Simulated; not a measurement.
# Li6Br2O2, a composed functional: a self-consistent calculation at fixed positions

Program: an electronic-structure code (development build), plane waves with its own PAW datasets. The cell is strained, with displaced atoms. It was generated, and needn't be a real material.

## Input

Lengths are in Å, energies in eV and positions fractional. Keys for the starting density, mixing and convergence are left out.

```yaml
crystal:
  lattice:
    - [4.10822, 0.007108, -4.114758]
    - [0.002061, 4.126504, -0.005047]
    - [4.127183, -0.002985, 4.133721]
  atoms:
    - { symbol: Li, position: [0.250096, 0.020524, 0.260588] }
    - { symbol: Li, position: [0.777458, 0.011492, 0.744858] }
    - { symbol: Li, position: [0.01588, 0.481698, 0.006921] }
    - { symbol: Li, position: [0.505581, 0.514633, 0.502104] }
    - { symbol: Li, position: [0.252675, 0.036228, 0.772282] }
    - { symbol: Li, position: [0.750117, 0.965186, 0.247771] }
    - { symbol: Br, position: [0.989811, 0.552107, 0.485681] }
    - { symbol: Br, position: [0.506189, 0.445853, 0.005171] }
    - { symbol: O, position: [0.981624, 0.986996, 0.999037] }
    - { symbol: O, position: [0.520439, 0.010616, 0.518773] }
kpoints:
  mp_grid: { grid: [3, 4, 3], shift: [0.0, 0.0, 0.5] }
magnetization:
  spin_polarized: false
scf:
  occupations: { method: fermi_dirac }
  lower_state_search: "off"
hamiltonian:
  pseudopotentials: { kind: paw }
  xc:
    exchange: { pbe: { weight: 1.0, kappa: 0.476, mu: 0.1444 } }
    correlation: pbe
basis:
  ecutwfc: 420
```

## Result

- Free energy: -7824.2262 eV per cell, -782.4226 eV per atom (its zero depends on the PAW datasets)
- Energy extrapolated to zero smearing: -7824.2262 eV per cell
- Valence electrons: 44
- k-points at the start of the run: 19
- Spin: not polarised

Electrons near each atom are the smooth valence density's integral over a sphere (radii in Å: Li 1.40, Br 1.40, O 0.95). The spheres may overlap, only waves up to 11 Å⁻¹ are summed, and the values aren't ionic charges.

| Atom | Electrons |
|---|---|
| Li 1 | 2.75 |
| Li 2 | 3.23 |
| Li 3 | 2.90 |
| Li 4 | 2.90 |
| Li 5 | 2.85 |
| Li 6 | 3.04 |
| Br 7 | 6.11 |
| Br 8 | 6.10 |
| O 9 | 5.60 |
| O 10 | 5.58 |

Long-wave Fourier components of the smooth valence density, as its integral over the cell times exp(-iG·r), in electrons:

| h k l | d, Å | Re | Im |
|---|---|---|---|
| 0 0 1 | 5.841 | 0.19 | -0.06 |
| 1 0 0 | 5.814 | 0.34 | 1.82 |
| 0 1 0 | 4.127 | 6.71 | -0.47 |
| 1 0 -1 | 4.124 | 6.27 | -0.03 |
| 1 0 1 | 4.118 | 6.18 | -1.32 |
| 0 1 -1 | 3.372 | -0.68 | -3.10 |
| 1 1 0 | 3.369 | -0.72 | 3.62 |
| 0 1 1 | 3.369 | 0.98 | -0.92 |
| 1 -1 0 | 3.361 | 1.35 | -1.60 |
| 0 0 2 | 2.921 | 10.8 | -0.31 |
| 1 1 -1 | 2.921 | 10.4 | -0.23 |
| 1 1 1 | 2.916 | 10.3 | 0.57 |
| 1 -1 -1 | 2.913 | 10.7 | 0.36 |
| 1 -1 1 | 2.913 | 10.3 | -0.29 |

This state isn't known to be the ground state.
